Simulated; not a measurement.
# RuSrO2, HSE06: a self-consistent calculation at fixed positions

Program: an electronic-structure code (development build), plane waves with its own PAW datasets. The cell is a known structure type with other elements put in, at an estimated volume. It was generated, and needn't be a real material.

## Input

Lengths are in Å, energies in eV and positions fractional. Keys for the starting density, mixing and convergence are left out.

```yaml
crystal:
  lattice:
    - [1.619243, 2.804611, 0.0]
    - [-1.619243, 2.804611, 0.0]
    - [0.0, -1.869737, 5.89849]
  atoms:
    - { symbol: Ru, position: [0.5, 0.5, 0.5], spin: 2.0 }
    - { symbol: Sr, position: [0.0, 0.0, 0.0], spin: 0.0 }
    - { symbol: O, position: [0.235, 0.235, 0.705], spin: 0.0 }
    - { symbol: O, position: [0.765, 0.765, 0.295], spin: 0.0 }
kpoints:
  mp_grid: { grid: [4, 4, 2], shift: [0, 0, 0] }
magnetization:
  spin_polarized: true
scf:
  occupations: { method: methfessel_paxton, width: 0.0269 }
hamiltonian:
  pseudopotentials: { kind: paw }
  xc: hse06
basis:
  ecutwfc: 420
```

## Result

The hybrid ran on the mesh above. Its free energy and density were then corrected to a 6×6×3 mesh, by adding the change that a PBE run showed between the two meshes.

- Free energy: -10561.8101 eV per cell, -2640.4525 eV per atom (its zero depends on the PAW datasets)
- Valence electrons: 38
- k-points at the start of the run: 14
- Spin: collinear, with every site's spin moment under 0.01 μB

Electrons near each atom are the smooth valence density's integral over a sphere (radii in Å: Ru 1.40, Sr 1.40, O 0.95). The spheres may overlap, only waves up to 11 Å⁻¹ are summed, and the values aren't ionic charges.

| Atom | Electrons |
|---|---|
| Ru 1 | 14.95 |
| Sr 2 | 8.17 |
| O 3 | 5.67 |
| O 4 | 5.67 |

Long-wave Fourier components of the smooth valence density, as its integral over the cell times exp(-iG·r), in electrons:

| h k l | d, Å | Re | Im |
|---|---|---|---|
| 0 0 1 | 5.899 | -9.25 | 0.00 |
| 0 0 2 | 2.949 | 6.32 | 0.00 |
| 1 0 0 | 2.770 | -3.94 | 0.00 |
| 0 1 0 | 2.770 | -3.94 | 0.00 |
| 1 1 -1 | 2.770 | -3.94 | 0.00 |
| 1 0 -1 | 2.674 | 4.50 | 0.00 |
| 0 1 -1 | 2.674 | 4.50 | 0.00 |
| 1 1 0 | 2.674 | 4.50 | 0.00 |
| 1 0 1 | 2.369 | 17.7 | 0.00 |
| 0 1 1 | 2.369 | 17.7 | 0.00 |
| 1 1 -2 | 2.369 | 17.7 | 0.00 |
| 0 1 -2 | 2.198 | -0.95 | 0.00 |
| 1 0 -2 | 2.198 | -0.95 | 0.00 |
| 1 1 1 | 2.198 | -0.95 | 0.00 |

This state isn't known to be the ground state.
